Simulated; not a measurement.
# K2OsO2Cl4, BLYP with spin-orbit coupling: a self-consistent calculation at fixed positions

Program: an electronic-structure code (development build), plane waves with its own PAW datasets. The cell matches entry 2310430 of the Crystallography Open Database, at 0.974 times its volume per atom.

## Input

Lengths are in Å, energies in eV and positions fractional. Keys for the starting density, mixing and convergence are left out.

```yaml
crystal:
  lattice:
    - [-3.465214, 3.465214, 4.338086]
    - [3.465214, -3.465214, 4.338086]
    - [3.465214, 3.465214, -4.338086]
  atoms:
    - { symbol: K, position: [0.75, 0.25, 0.5] }
    - { symbol: K, position: [0.25, 0.75, 0.5] }
    - { symbol: Os, position: [0.0, 0.0, 0.0] }
    - { symbol: O, position: [0.1999, 0.1999, 0.0] }
    - { symbol: O, position: [0.8001, 0.8001, 0.0] }
    - { symbol: Cl, position: [0.2406, 0.2406, 0.4812] }
    - { symbol: Cl, position: [0.2406, 0.7594, 0.0] }
    - { symbol: Cl, position: [0.7594, 0.7594, 0.5188] }
    - { symbol: Cl, position: [0.7594, 0.2406, 0.0] }
kpoints:
  mp_grid: { grid: [4, 4, 4], shift: [0.5, 0.5, 0.5] }
magnetization:
  noncollinear: true
  spin_orbit: true
scf:
  occupations: { method: fermi_dirac, width: 0.084 }
hamiltonian:
  pseudopotentials: { kind: paw_fr }
  xc: blyp
basis:
  ecutwfc: 420
```

## Result

- Free energy: -20010.3287 eV per cell, -2223.3699 eV per atom (its zero depends on the PAW datasets)
- Energy extrapolated to zero smearing: -20010.3286 eV per cell
- Valence electrons: 74
- k-points at the start of the run: 11
- Spin: spinor wavefunctions, with every site's spin moment under 0.01 μB

Electrons near each atom are the smooth valence density's integral over a sphere (radii in Å: K 1.40, Os 1.40, O 0.95, Cl 1.28). The spheres may overlap, only waves up to 11 Å⁻¹ are summed, and the values aren't ionic charges.

| Atom | Electrons |
|---|---|
| K 1 | 7.81 |
| K 2 | 7.81 |
| Os 3 | 15.95 |
| O 4 | 5.69 |
| O 5 | 5.69 |
| Cl 6 | 6.28 |
| Cl 7 | 6.28 |
| Cl 8 | 6.28 |
| Cl 9 | 6.28 |

Long-wave Fourier components of the smooth valence density, as its integral over the cell times exp(-iG·r), in electrons:

| h k l | d, Å | Re | Im |
|---|---|---|---|
| 0 1 -1 | 5.415 | 17.6 | 0.00 |
| 0 1 0 | 5.415 | 17.6 | 0.00 |
| 1 0 0 | 5.415 | 17.6 | 0.00 |
| 1 0 -1 | 5.415 | 17.6 | 0.00 |
| 0 0 1 | 4.901 | 9.51 | 0.00 |
| 1 -1 0 | 4.901 | 9.51 | 0.00 |
| 1 1 -1 | 4.338 | 10.5 | 0.00 |
| 1 -1 1 | 3.465 | 14.2 | 0.00 |
| 1 -1 -1 | 3.465 | 14.2 | 0.00 |
| 0 2 -1 | 3.248 | 12.8 | 0.00 |
| 1 1 0 | 3.248 | 12.8 | 0.00 |
| 1 1 -2 | 3.248 | 12.8 | 0.00 |
| 2 0 -1 | 3.248 | 12.8 | 0.00 |
| 1 -2 0 | 2.919 | 10.4 | 0.00 |

This state isn't known to be the ground state.
